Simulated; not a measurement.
# Zn4Au2Ag2, PBE: a self-consistent calculation at fixed positions

Program: an electronic-structure code (development build), plane waves with its own PAW datasets. The cell is a crystal's, with a point defect. It was generated, and needn't be a real material.

## Input

Lengths are in Å, energies in eV and positions fractional. Keys for the starting density, mixing and convergence are left out.

```yaml
crystal:
  lattice:
    - [-3.157173, 6.199684, 3.096198]
    - [3.150356, -0.008468, 3.106317]
    - [3.145074, 3.095385, -0.003186]
  atoms:
    - { symbol: Zn, position: [0.120943, 0.357681, 0.272567] }
    - { symbol: Zn, position: [0.632596, 0.846237, 0.264364] }
    - { symbol: Zn, position: [0.364518, 0.125608, 0.737681] }
    - { symbol: Zn, position: [0.889311, 0.599536, 0.754578] }
    - { symbol: Au, position: [0.002351, 0.024069, 0.971074] }
    - { symbol: Ag, position: [0.502398, 0.479131, 0.005889] }
    - { symbol: Au, position: [0.256716, 0.778984, 0.447517] }
    - { symbol: Ag, position: [0.755391, 0.266648, 0.466044] }
kpoints:
  mp_grid: { grid: [3, 5, 5], shift: [0.5, 0.5, 0.5] }
magnetization:
  spin_polarized: false
scf:
  occupations: { method: fermi_dirac }
  lower_state_search: "off"
hamiltonian:
  pseudopotentials: { kind: paw }
  xc: pbe
basis:
  ecutwfc: 420
```

## Result

- Free energy: -54756.5095 eV per cell, -6844.5637 eV per atom (its zero depends on the PAW datasets)
- Energy extrapolated to zero smearing: -54756.4785 eV per cell
- Valence electrons: 124
- k-points at the start of the run: 38
- Spin: not polarised

Electrons near each atom are the smooth valence density's integral over a sphere (radii in Å: Zn 1.40, Au 1.40, Ag 1.40). The spheres may overlap, only waves up to 11 Å⁻¹ are summed, and the values aren't ionic charges.

| Atom | Electrons |
|---|---|
| Zn 1 | 11.51 |
| Zn 2 | 11.41 |
| Zn 3 | 11.46 |
| Zn 4 | 11.49 |
| Au 5 | 18.01 |
| Ag 6 | 18.13 |
| Au 7 | 18.03 |
| Ag 8 | 18.21 |

Long-wave Fourier components of the smooth valence density, as its integral over the cell times exp(-iG·r), in electrons:

| h k l | d, Å | Re | Im |
|---|---|---|---|
| 1 0 0 | 7.199 | 1.43 | -0.44 |
| 0 1 1 | 3.785 | 1.10 | 0.28 |
| 0 1 0 | 3.754 | -1.25 | -5.56 |
| 1 0 1 | 3.744 | -0.33 | 3.65 |
| 1 -1 0 | 3.607 | 1.11 | -3.08 |
| 2 0 0 | 3.600 | 0.10 | 1.10 |
| 0 0 1 | 3.599 | -1.77 | -5.35 |
| 1 1 1 | 3.595 | 1.41 | -1.06 |
| 1 -1 -1 | 3.149 | 15.8 | -3.49 |
| 1 1 0 | 3.105 | 15.2 | -8.45 |
| 2 0 1 | 3.100 | 15.5 | 8.17 |
| 2 -1 0 | 2.871 | -5.58 | 1.36 |
| 1 0 -1 | 2.868 | -1.16 | -3.46 |
| 2 1 1 | 2.845 | -2.63 | -3.17 |

This state isn't known to be the ground state.
